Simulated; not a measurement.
# SeBi2O2, PBE: a self-consistent calculation at fixed positions

Program: an electronic-structure code (development build), plane waves with its own PAW datasets. The cell is strained, with displaced atoms. It was generated, and needn't be a real material.

## Input

Lengths are in Å, energies in eV and positions fractional. Keys for the starting density, mixing and convergence are left out.

```yaml
crystal:
  lattice:
    - [0.09192, 3.985005, -0.117303]
    - [3.900606, 0.09192, 0.052925]
    - [1.913204, 2.222557, -6.57324]
  atoms:
    - { symbol: Se, position: [0.009119, 0.994584, 0.002415] }
    - { symbol: Bi, position: [0.365327, 0.339358, 0.287881] }
    - { symbol: Bi, position: [0.635613, 0.645114, 0.711603] }
    - { symbol: O, position: [0.501792, 0.994067, 0.001343] }
    - { symbol: O, position: [0.996181, 0.496517, 0.993981] }
kpoints:
  mp_grid: { grid: [5, 5, 3], shift: [0.5, 0.5, 0.0] }
magnetization:
  spin_polarized: false
scf:
  occupations: { method: fermi_dirac }
  lower_state_search: "off"
hamiltonian:
  pseudopotentials: { kind: paw }
  xc: pbe
basis:
  ecutwfc: 420
```

## Result

- Free energy: -31391.4507 eV per cell, -6278.2901 eV per atom (its zero depends on the PAW datasets)
- Energy extrapolated to zero smearing: -31391.4176 eV per cell
- Valence electrons: 58
- k-points at the start of the run: 38
- Spin: not polarised

Electrons near each atom are the smooth valence density's integral over a sphere (radii in Å: Se 1.40, Bi 1.40, O 0.95). The spheres may overlap, only waves up to 11 Å⁻¹ are summed, and the values aren't ionic charges.

| Atom | Electrons |
|---|---|
| Se 1 | 15.50 |
| Bi 2 | 12.56 |
| Bi 3 | 12.56 |
| O 4 | 5.65 |
| O 5 | 5.68 |

Long-wave Fourier components of the smooth valence density, as the integral over the cell of the density times exp(-iG·r), in electrons:

| h k l | d, Å | Re | Im |
|---|---|---|---|
| 0 0 1 | 6.531 | 19.6 | -0.07 |
| 1 0 1 | 3.868 | 1.14 | -0.46 |
| 0 1 0 | 3.763 | 1.25 | -0.04 |
| 1 0 0 | 3.744 | -0.46 | -0.48 |
| 0 1 1 | 3.705 | -0.36 | -0.54 |
| 0 0 2 | 3.265 | 5.29 | -0.11 |
| 1 0 2 | 3.026 | 25.4 | -0.36 |
| 0 1 -1 | 2.945 | 24.8 | 1.46 |
| 0 1 2 | 2.864 | 23.5 | 0.40 |
| 1 0 -1 | 2.854 | 23.4 | -0.53 |
| 1 1 1 | 2.852 | 16.7 | -0.13 |
| 1 -1 0 | 2.719 | 15.7 | -1.45 |
| 1 1 2 | 2.634 | -1.33 | -1.21 |
| 1 1 0 | 2.594 | -1.28 | -0.65 |

This state isn't known to be the ground state.
